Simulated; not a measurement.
# VF3K, r2SCAN: a self-consistent calculation at fixed positions

Program: an electronic-structure code (development build), plane waves with its own PAW datasets. The cell is strained, with displaced atoms. It was generated, and needn't be a real material.

## Input

Lengths are in Å, energies in eV and positions fractional. Keys for the starting density, mixing and convergence are left out.

```yaml
crystal:
  lattice:
    - [4.101566, -0.040041, 0.001403]
    - [-0.040041, 4.22252, 0.050726]
    - [0.001403, 0.050726, 4.190713]
  atoms:
    - { symbol: V, position: [0.420798, 0.539142, 0.535585] }
    - { symbol: F, position: [0.483114, 0.461147, 0.034891] }
    - { symbol: F, position: [0.983012, 0.489556, 0.477056] }
    - { symbol: F, position: [0.496004, 0.990024, 0.501405] }
    - { symbol: K, position: [0.023761, 0.980753, 0.965377] }
kpoints:
  mp_grid: { grid: [5, 4, 4], shift: [0.0, 0.0, 0.5] }
magnetization:
  spin_polarized: false
scf:
  occupations: { method: fermi_dirac }
  lower_state_search: "off"
hamiltonian:
  pseudopotentials: { kind: paw }
  xc: r2scan
basis:
  ecutwfc: 500
```

## Result

- Free energy: -6892.0985 eV per cell, -1378.4197 eV per atom (its zero depends on the PAW datasets)
- Energy extrapolated to zero smearing: -6891.9505 eV per cell
- Valence electrons: 43
- k-points at the start of the run: 40
- Spin: not polarised

Electrons near each atom are the smooth valence density's integral over a sphere (radii in Å: V 1.40, F 0.96, K 1.40). The spheres may overlap, only waves up to 11 Å⁻¹ are summed, and the values aren't ionic charges.

| Atom | Electrons |
|---|---|
| V 1 | 12.56 |
| F 2 | 6.73 |
| F 3 | 6.78 |
| F 4 | 6.75 |
| K 5 | 7.83 |

Long-wave Fourier components of the smooth valence density, as its integral over the cell times exp(-iG·r), in electrons:

| h k l | d, Å | Re | Im |
|---|---|---|---|
| 0 1 0 | 4.221 | -9.46 | 1.69 |
| 0 0 1 | 4.190 | -9.82 | 1.40 |
| 1 0 0 | 4.101 | -8.74 | -5.86 |
| 0 1 1 | 3.010 | 6.55 | -1.43 |
| 1 -1 0 | 2.970 | 5.34 | 3.55 |
| 0 1 -1 | 2.938 | 8.28 | -3.95 |
| 1 0 1 | 2.932 | 7.66 | 1.94 |
| 1 0 -1 | 2.929 | 5.56 | 2.32 |
| 1 1 0 | 2.913 | 7.24 | 2.38 |
| 1 -1 -1 | 2.442 | 14.0 | -8.05 |
| 1 1 1 | 2.412 | 10.8 | 3.05 |
| 1 -1 1 | 2.405 | 11.8 | -4.80 |
| 1 1 -1 | 2.373 | 10.9 | -1.04 |
| 0 2 0 | 2.111 | 20.7 | 0.93 |

This state isn't known to be the ground state.
